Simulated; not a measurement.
# Lu7Te2Pd2, PBE: a self-consistent calculation at fixed positions

Program: an electronic-structure code (development build), plane waves with its own PAW datasets. The cell matches entry 4344166 of the Crystallography Open Database, at 0.995 times its volume per atom.

## Input

Lengths are in Å, energies in eV and positions fractional. Keys for the starting density, mixing and convergence are left out.

```yaml
crystal:
  lattice:
    - [-1.93863, 7.581623, 4.71583]
    - [3.877259, 0.0, 0.0]
    - [1.93863, 7.581623, -4.71583]
  atoms:
    - { symbol: Lu, position: [0.0008, 0.0008, 0.9992] }
    - { symbol: Te, position: [0.2673, 0.7673, 0.7327] }
    - { symbol: Lu, position: [0.9094, 0.2657, 0.378] }
    - { symbol: Lu, position: [0.622, 0.2657, 0.0906] }
    - { symbol: Pd, position: [0.696, 0.9325, 0.831] }
    - { symbol: Pd, position: [0.169, 0.9325, 0.304] }
    - { symbol: Lu, position: [0.3102, 0.6267, 0.0568] }
    - { symbol: Lu, position: [0.9432, 0.6267, 0.6898] }
    - { symbol: Lu, position: [0.2868, 0.4172, 0.4524] }
    - { symbol: Lu, position: [0.5476, 0.4172, 0.7132] }
    - { symbol: Te, position: [0.6611, 0.6611, 0.3389] }
kpoints:
  mp_grid: { grid: [3, 5, 3], shift: [0.5, 0.0, 0.5] }
magnetization:
  spin_polarized: false
scf:
  occupations: { method: fermi_dirac }
  lower_state_search: "off"
hamiltonian:
  pseudopotentials: { kind: paw }
  xc: pbe
basis:
  ecutwfc: 420
```

## Result

- Free energy: -131041.4403 eV per cell, -11912.8582 eV per atom (its zero depends on the PAW datasets)
- Energy extrapolated to zero smearing: -131041.2993 eV per cell
- Valence electrons: 243
- k-points at the start of the run: 16
- Spin: not polarised

Electrons near each atom are the smooth valence density's integral over a sphere (radii in Å: Lu 1.40, Te 1.40, Pd 1.40). The spheres may overlap, only waves up to 11 Å⁻¹ are summed, and the values aren't ionic charges.

| Atom | Electrons |
|---|---|
| Lu 1 | 22.75 |
| Te 2 | 14.30 |
| Lu 3 | 22.84 |
| Lu 4 | 22.84 |
| Pd 5 | 17.43 |
| Pd 6 | 17.43 |
| Lu 7 | 22.89 |
| Lu 8 | 22.89 |
| Lu 9 | 22.89 |
| Lu 10 | 22.89 |
| Te 11 | 14.31 |

Long-wave Fourier components of the smooth valence density, as its integral over the cell times exp(-iG·r), in electrons:

| h k l | d, Å | Re | Im |
|---|---|---|---|
| 0 0 1 | 8.009 | 5.11 | 1.68 |
| 1 0 0 | 8.009 | 5.11 | -1.68 |
| 1 0 1 | 7.582 | -26.0 | 0.00 |
| 1 0 -1 | 4.716 | 2.25 | 16.2 |
| 1 0 2 | 4.455 | 2.61 | -1.77 |
| 2 0 1 | 4.455 | 2.61 | 1.77 |
| 0 0 2 | 4.004 | -6.62 | 6.42 |
| 2 0 0 | 4.004 | -6.62 | -6.42 |
| 2 0 2 | 3.791 | -9.17 | 0.00 |
| 0 1 1 | 3.756 | 8.31 | 0.00 |
| 1 -1 0 | 3.756 | 8.31 | 0.00 |
| 0 1 0 | 3.586 | -24.4 | 1.35 |
| 1 -1 -1 | 3.586 | -24.4 | 1.35 |
| 1 -1 1 | 3.242 | 11.1 | -0.68 |

This state isn't known to be the ground state.
